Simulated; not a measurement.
# Be2Co4, r2SCAN: a self-consistent calculation at fixed positions

Program: an electronic-structure code (development build), plane waves with its own PAW datasets. The cell is a known structure type with other elements put in, then strained and with its atoms displaced. It was generated, and needn't be a real material.

## Input

Lengths are in Å, energies in eV and positions fractional. Keys for the starting density, mixing and convergence are left out.

```yaml
crystal:
  lattice:
    - [0.064456, 3.159104, 3.096652]
    - [3.177365, 0.040137, 3.120972]
    - [3.173835, 3.179893, 0.043667]
  atoms:
    - { symbol: Be, position: [0.001986, 0.000601, 0.039078] }
    - { symbol: Be, position: [0.241344, 0.242735, 0.26279] }
    - { symbol: Co, position: [0.610339, 0.612654, 0.607673] }
    - { symbol: Co, position: [0.128296, 0.598441, 0.652683] }
    - { symbol: Co, position: [0.648447, 0.588155, 0.129749] }
    - { symbol: Co, position: [0.6218, 0.127661, 0.610562] }
kpoints:
  mp_grid: { grid: [5, 5, 5], shift: [0.0, 0.5, 0.0] }
magnetization:
  spin_polarized: false
scf:
  occupations: { method: fermi_dirac }
  lower_state_search: "off"
hamiltonian:
  pseudopotentials: { kind: paw }
  xc: r2scan
basis:
  ecutwfc: 500
```

## Result

- Free energy: -20709.0695 eV per cell, -3451.5116 eV per atom (its zero depends on the PAW datasets)
- Energy extrapolated to zero smearing: -20708.9432 eV per cell
- Valence electrons: 72
- k-points at the start of the run: 63
- Spin: not polarised

Electrons near each atom are the smooth valence density's integral over a sphere (radii in Å: Be 1.31, Co 1.39). The spheres may overlap, only waves up to 11 Å⁻¹ are summed, and the values aren't ionic charges.

| Atom | Electrons |
|---|---|
| Be 1 | 1.81 |
| Be 2 | 1.83 |
| Co 3 | 17.68 |
| Co 4 | 17.79 |
| Co 5 | 17.79 |
| Co 6 | 17.74 |

Long-wave Fourier components of the smooth valence density, as its integral over the cell times exp(-iG·r), in electrons:

| h k l | d, Å | Re | Im |
|---|---|---|---|
| 1 1 1 | 3.667 | -20.5 | -17.7 |
| 0 1 0 | 3.605 | -22.9 | 13.3 |
| 0 0 1 | 3.599 | -19.0 | 17.5 |
| 1 0 0 | 3.568 | -18.2 | 18.5 |
| 1 0 1 | 3.149 | 8.81 | -0.27 |
| 0 1 1 | 3.142 | -1.25 | -0.22 |
| 1 1 0 | 3.086 | 1.35 | 0.01 |
| 1 1 2 | 2.246 | 0.58 | -4.53 |
| 1 2 1 | 2.226 | 0.34 | -0.12 |
| 2 1 1 | 2.211 | 0.77 | -3.11 |
| 1 -1 0 | 2.203 | -0.40 | -2.12 |
| 0 1 -1 | 2.198 | -0.05 | 1.62 |
| 1 0 -1 | 2.178 | 0.27 | -1.21 |
| 1 2 2 | 1.915 | 17.9 | -6.08 |

This state isn't known to be the ground state.
